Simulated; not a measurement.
# C2CdN2Se2, r2SCAN: a self-consistent calculation at fixed positions

Program: an electronic-structure code (development build), plane waves with its own PAW datasets. The cell is a known structure type with other elements put in, at an estimated volume. It was generated, and needn't be a real material.

## Input

Lengths are in Å, energies in eV and positions fractional. Keys for the starting density, mixing and convergence are left out.

```yaml
crystal:
  lattice:
    - [0.0, 4.213325, 0.0]
    - [5.669539, -2.106663, 0.0]
    - [0.61727, 0.0, -6.679298]
  atoms:
    - { symbol: C, position: [0.2597, 0.5194, 0.7739] }
    - { symbol: C, position: [0.7403, 0.4806, 0.2261] }
    - { symbol: Cd, position: [0.0, 0.0, 0.0] }
    - { symbol: "N", position: [0.358, 0.716, 0.8362] }
    - { symbol: "N", position: [0.642, 0.284, 0.1638] }
    - { symbol: Se, position: [0.1269, 0.2538, 0.6778] }
    - { symbol: Se, position: [0.8731, 0.7462, 0.3222] }
kpoints:
  mp_grid: { grid: [5, 3, 3], shift: [0.5, 0.5, 0.0] }
magnetization:
  spin_polarized: false
scf:
  occupations: { method: fermi_dirac }
  lower_state_search: "off"
hamiltonian:
  pseudopotentials: { kind: paw }
  xc: r2scan
basis:
  ecutwfc: 500
```

## Result

- Free energy: -20494.9090 eV per cell, -2927.8441 eV per atom (its zero depends on the PAW datasets)
- Energy extrapolated to zero smearing: -20494.9090 eV per cell
- Valence electrons: 70
- k-points at the start of the run: 23
- Spin: not polarised

Electrons near each atom are the smooth valence density's integral over a sphere (radii in Å: C 1.06, Cd 1.40, N 1.02, Se 1.40). The spheres may overlap, only waves up to 11 Å⁻¹ are summed, and the values aren't ionic charges.

| Atom | Electrons |
|---|---|
| C 1 | 4.68 |
| C 2 | 4.68 |
| Cd 3 | 18.64 |
| N 4 | 5.14 |
| N 5 | 5.14 |
| Se 6 | 15.51 |
| Se 7 | 15.51 |

Long-wave Fourier components of the smooth valence density, as its integral over the cell times exp(-iG·r), in electrons:

| h k l | d, Å | Re | Im |
|---|---|---|---|
| 0 0 1 | 6.679 | 11.2 | 0.00 |
| 0 1 0 | 5.646 | 8.26 | 0.00 |
| 0 1 1 | 4.522 | 30.8 | 0.00 |
| 0 1 -1 | 4.128 | -1.18 | 0.00 |
| 1 0 0 | 3.947 | 27.5 | 0.00 |
| 1 -1 0 | 3.947 | 27.5 | 0.00 |
| 1 0 1 | 3.447 | 30.0 | 0.00 |
| 1 -1 -1 | 3.447 | 30.0 | 0.00 |
| 1 -1 1 | 3.351 | -19.7 | 0.00 |
| 1 0 -1 | 3.351 | -19.7 | 0.00 |
| 0 0 2 | 3.340 | -8.16 | 0.00 |
| 0 1 2 | 2.998 | -4.58 | 0.00 |
| 0 2 0 | 2.823 | -10.1 | 0.00 |
| 1 -2 0 | 2.807 | 4.02 | 0.00 |

This state isn't known to be the ground state.
